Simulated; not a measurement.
# Zn5Ce, a composed functional: a self-consistent calculation at fixed positions

Program: an electronic-structure code (development build), plane waves with its own PAW datasets. The cell is strained, with displaced atoms. It was generated, and needn't be a real material.

## Input

Lengths are in Å, energies in eV and positions fractional. Keys for the starting density, mixing and convergence are left out.

```yaml
crystal:
  lattice:
    - [2.608909, 4.846268, -0.080242]
    - [-2.643363, 4.86616, -0.083552]
    - [0.002606, -0.07446, 4.379367]
  atoms:
    - { symbol: Zn, position: [0.506788, 0.506113, 0.453962] }
    - { symbol: Zn, position: [0.481699, 0.046037, 0.493728] }
    - { symbol: Zn, position: [0.966728, 0.521987, 0.519842] }
    - { symbol: Ce, position: [0.013345, 0.012902, 0.969918] }
    - { symbol: Zn, position: [0.330046, 0.315027, 0.996008] }
    - { symbol: Zn, position: [0.676773, 0.638219, 0.982633] }
kpoints:
  mp_grid: { grid: [4, 4, 4], shift: [0.5, 0.0, 0.0] }
magnetization:
  spin_polarized: false
scf:
  occupations: { method: fermi_dirac, width: 0.0583 }
  lower_state_search: standard
hamiltonian:
  pseudopotentials: { kind: paw }
  xc: { exchange: r2scan, correlation: pbe }
basis:
  ecutwfc: 500
```

## Result

- Free energy: -23215.1718 eV per cell, -3869.1953 eV per atom (its zero depends on the PAW datasets)
- Energy extrapolated to zero smearing: -23215.1366 eV per cell
- Valence electrons: 72
- k-points at the start of the run: 32
- Spin: not polarised

Electrons near each atom are the smooth valence density's integral over a sphere (radii in Å: Zn 1.40, Ce 1.40). The spheres may overlap, only waves up to 11 Å⁻¹ are summed, and the values aren't ionic charges.

| Atom | Electrons |
|---|---|
| Zn 1 | 11.31 |
| Zn 2 | 11.35 |
| Zn 3 | 11.38 |
| Ce 4 | 9.22 |
| Zn 5 | 11.38 |
| Zn 6 | 11.37 |

Long-wave Fourier components of the smooth valence density, as its integral over the cell times exp(-iG·r), in electrons:

| h k l | d, Å | Re | Im |
|---|---|---|---|
| 1 1 0 | 4.854 | -12.7 | -2.43 |
| 0 1 0 | 4.634 | -13.4 | -3.34 |
| 1 0 0 | 4.605 | -12.1 | 0.93 |
| 0 0 1 | 4.378 | -2.48 | 0.71 |
| 1 1 -1 | 3.307 | 4.34 | 0.66 |
| 0 1 -1 | 3.209 | 4.95 | -2.16 |
| 1 1 1 | 3.197 | 5.67 | -4.99 |
| 1 0 -1 | 3.197 | 6.05 | -5.76 |
| 0 1 1 | 3.155 | 3.62 | 0.45 |
| 1 0 1 | 3.149 | 4.43 | 2.84 |
| 1 2 0 | 2.764 | 12.0 | 7.47 |
| 2 1 0 | 2.746 | 11.9 | -0.97 |
| 1 -1 0 | 2.626 | 12.0 | -8.41 |
| 2 2 0 | 2.427 | 17.3 | -5.37 |

This state isn't known to be the ground state.
